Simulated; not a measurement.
# NPu, a composed functional: a self-consistent calculation at fixed positions

Program: an electronic-structure code (development build), plane waves with its own PAW datasets. The cell matches entry 1537834 of the Crystallography Open Database, at 1.020 times its volume per atom.

## Input

Lengths are in Å, energies in eV and positions fractional. Keys for the starting density, mixing and convergence are left out.

```yaml
crystal:
  lattice:
    - [0.0, 2.475574, 2.475574]
    - [2.475574, 0.0, 2.475574]
    - [2.475574, 2.475574, 0.0]
  atoms:
    - { symbol: "N", position: [0.5, 0.5, 0.5], spin: 0.0 }
    - { symbol: Pu, position: [0.0, 0.0, 0.0], spin: 5.0 }
kpoints:
  mp_grid: { grid: [4, 4, 4], shift: [0, 0, 0] }
magnetization:
  spin_polarized: true
scf:
  occupations: { method: methfessel_paxton, width: 0.0238 }
hamiltonian:
  pseudopotentials: { kind: paw }
  xc:
    exchange: pbe
    correlation: pbe
    exx: { coeff: 0.169, omega: 0.255 }
basis:
  ecutwfc: 420
```

## Result

The hybrid ran on the mesh above. Its free energy and density were then corrected to a 6×6×6 mesh, by adding the change that a PBE run showed between the two meshes.

- Free energy: -15456.9897 eV per cell, -7728.4949 eV per atom (its zero depends on the PAW datasets)
- Valence electrons: 21
- Spin: collinear
- Total spin moment of the cell: about 4.9 μB

Electrons near each atom are the smooth valence density's integral over a sphere (radii in Å: N 1.02, Pu 1.40). The spheres may overlap, only waves up to 11 Å⁻¹ are summed, and the values aren't ionic charges. The spin moments are the program's own, from other spheres that don't overlap.

| Atom | Electrons | Spin moment, μB |
|---|---|---|
| N 1 | 4.90 | -0.21 |
| Pu 2 | 13.37 | 4.35 |

Long-wave Fourier components of the smooth valence density, as the integral over the cell of the density times exp(-iG·r), in electrons:

| h k l | d, Å | Re | Im |
|---|---|---|---|
| 0 0 1 | 2.858 | 3.62 | 0.00 |
| 0 1 0 | 2.858 | 3.62 | 0.00 |
| 1 0 0 | 2.858 | 3.62 | 0.00 |
| 1 1 1 | 2.858 | 3.62 | 0.00 |
| 0 1 1 | 2.476 | 8.45 | 0.00 |
| 1 0 1 | 2.476 | 8.46 | 0.00 |
| 1 1 0 | 2.476 | 8.45 | 0.00 |
| 1 2 1 | 1.750 | 3.85 | 0.00 |
| 2 1 1 | 1.750 | 3.80 | 0.00 |
| 0 1 -1 | 1.750 | 3.80 | 0.00 |
| 1 0 -1 | 1.750 | 3.85 | 0.00 |
| 1 1 2 | 1.750 | 3.80 | 0.00 |
| 1 -1 0 | 1.750 | 3.80 | 0.00 |
| 0 1 2 | 1.493 | 0.14 | 0.00 |

This state isn't known to be the ground state. The atoms' spin moments are those before the correction to the finer mesh. An open f shell has many self-consistent states, and a run often ends in a higher one.
